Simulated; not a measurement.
# K2CaLiS2, PBE: a self-consistent calculation at fixed positions

Program: an electronic-structure code (development build), plane waves with its own PAW datasets. The cell is a crystal's, with a point defect. It was generated, and needn't be a real material.

## Input

Lengths are in Å, energies in eV and positions fractional. Keys for the starting density, mixing and convergence are left out.

```yaml
crystal:
  lattice:
    - [2.762487, 4.622501, 0.051503]
    - [-2.620425, 4.540481, -0.006782]
    - [0.095723, 0.042404, 9.156242]
  atoms:
    - { symbol: K, position: [0.997753, 0.027656, 0.995534] }
    - { symbol: K, position: [0.944, 0.030207, 0.505433] }
    - { symbol: Ca, position: [0.662805, 0.646676, 0.256576] }
    - { symbol: Li, position: [0.343108, 0.341583, 0.765222] }
    - { symbol: S, position: [0.336516, 0.314246, 0.254516] }
    - { symbol: S, position: [0.659765, 0.635048, 0.754213] }
kpoints:
  mp_grid: { grid: [4, 4, 2], shift: [0.0, 0.5, 0.5] }
magnetization:
  spin_polarized: true
scf:
  occupations: { method: cold, width: 0.02 }
hamiltonian:
  pseudopotentials: { kind: paw }
  xc: pbe
total_charge: -1
basis:
  ecutwfc: 420
```

## Result

- Free energy: -6901.6267 eV per cell, -1150.2711 eV per atom (its zero depends on the PAW datasets)
- Energy extrapolated to zero smearing: -6901.6267 eV per cell
- Valence electrons: 44
- k-points at the start of the run: 16
- Spin: collinear, with every site's spin moment under 0.01 μB

Electrons near each atom are the smooth valence density's integral over a sphere (radii in Å: K 1.40, Ca 1.40, Li 1.40, S 1.32). The spheres may overlap, only waves up to 11 Å⁻¹ are summed, and the values aren't ionic charges.

| Atom | Electrons |
|---|---|
| K 1 | 7.83 |
| K 2 | 7.83 |
| Ca 3 | 8.37 |
| Li 4 | 2.32 |
| S 5 | 5.18 |
| S 6 | 5.12 |

Long-wave Fourier components of the smooth valence density, as its integral over the cell times exp(-iG·r), in electrons:

| h k l | d, Å | Re | Im |
|---|---|---|---|
| 0 0 1 | 9.154 | -0.12 | -5.86 |
| 1 0 0 | 4.702 | 3.15 | 6.92 |
| 1 1 0 | 4.580 | 5.73 | -5.52 |
| 0 1 0 | 4.578 | 2.72 | 0.93 |
| 0 0 2 | 4.577 | -4.89 | 1.41 |
| 1 0 1 | 4.222 | 0.99 | 0.46 |
| 1 0 -1 | 4.144 | -0.16 | -5.03 |
| 0 1 -1 | 4.117 | -0.44 | -2.39 |
| 1 1 1 | 4.111 | -0.99 | 1.58 |
| 1 1 -1 | 4.081 | 1.14 | -5.06 |
| 0 1 1 | 4.073 | 0.57 | 2.17 |
| 1 0 2 | 3.318 | 18.0 | -2.23 |
| 0 1 -2 | 3.259 | 18.4 | -3.84 |
| 1 1 2 | 3.252 | 16.3 | 3.72 |

This state isn't known to be the ground state.
